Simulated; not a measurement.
# Sr2Mg2P8, r2SCAN: a self-consistent calculation at fixed positions

Program: an electronic-structure code (development build), plane waves with its own PAW datasets. The cell is a known structure type with other elements put in, at an estimated volume. It was generated, and needn't be a real material.

## Input

Lengths are in Å, energies in eV and positions fractional. Keys for the starting density, mixing and convergence are left out.

```yaml
crystal:
  lattice:
    - [4.317337, 0.0, 0.0]
    - [2.158668, -7.943812, 0.0]
    - [0.0, 0.0, -6.182663]
  atoms:
    - { symbol: Sr, position: [0.34183, 0.31634, 0.95382] }
    - { symbol: Sr, position: [0.65817, 0.68366, 0.45382] }
    - { symbol: Mg, position: [0.9165, 0.167, 0.4052] }
    - { symbol: Mg, position: [0.0835, 0.833, 0.9052] }
    - { symbol: P, position: [0.8398, 0.3204, 0.687] }
    - { symbol: P, position: [0.1602, 0.6796, 0.187] }
    - { symbol: P, position: [0.0327, 0.9346, 0.5709] }
    - { symbol: P, position: [0.9673, 0.0654, 0.0709] }
    - { symbol: P, position: [0.7999, 0.4002, 0.2131] }
    - { symbol: P, position: [0.2001, 0.5998, 0.7131] }
    - { symbol: P, position: [0.4157, 0.1686, 0.387] }
    - { symbol: P, position: [0.5843, 0.8314, 0.887] }
kpoints:
  mp_grid: { grid: [4, 3, 3], shift: [0.0, 0.5, 0.0] }
magnetization:
  spin_polarized: false
scf:
  occupations: { method: fermi_dirac }
  lower_state_search: "off"
hamiltonian:
  pseudopotentials: { kind: paw }
  xc: r2scan
total_charge: -1
basis:
  ecutwfc: 500
```

## Result

- Free energy: -17014.8660 eV per cell, -1417.9055 eV per atom (its zero depends on the PAW datasets)
- Energy extrapolated to zero smearing: -17014.7619 eV per cell
- Valence electrons: 81
- k-points at the start of the run: 14
- Spin: not polarised

Electrons near each atom are the smooth valence density's integral over a sphere (radii in Å: Sr 1.40, Mg 1.40, P 1.39). The spheres may overlap, only waves up to 11 Å⁻¹ are summed, and the values aren't ionic charges.

| Atom | Electrons |
|---|---|
| Sr 1 | 8.39 |
| Sr 2 | 8.39 |
| Mg 3 | 10.86 |
| Mg 4 | 10.86 |
| P 5 | 4.51 |
| P 6 | 4.51 |
| P 7 | 4.59 |
| P 8 | 4.59 |
| P 9 | 4.56 |
| P 10 | 4.56 |
| P 11 | 4.52 |
| P 12 | 4.52 |

Long-wave Fourier components of the smooth valence density, as its integral over the cell times exp(-iG·r), in electrons:

| h k l | d, Å | Re | Im |
|---|---|---|---|
| 0 1 0 | 7.944 | 3.70 | 0.00 |
| 0 1 1 | 4.879 | -7.89 | 3.32 |
| 0 1 -1 | 4.879 | 7.89 | 3.32 |
| 1 0 0 | 4.166 | 12.9 | 0.00 |
| 1 1 0 | 4.166 | 12.9 | 0.00 |
| 0 2 0 | 3.972 | -17.3 | 0.00 |
| 1 0 1 | 3.455 | 6.42 | -12.9 |
| 1 0 -1 | 3.455 | -6.42 | -12.9 |
| 1 1 1 | 3.455 | -6.42 | 12.8 |
| 1 1 -1 | 3.455 | 6.42 | 12.8 |
| 1 2 0 | 3.346 | 6.06 | 0.00 |
| 1 -1 0 | 3.346 | 6.06 | 0.00 |
| 0 2 1 | 3.342 | -12.4 | 17.8 |
| 0 2 -1 | 3.342 | 12.4 | 17.8 |

This state isn't known to be the ground state.
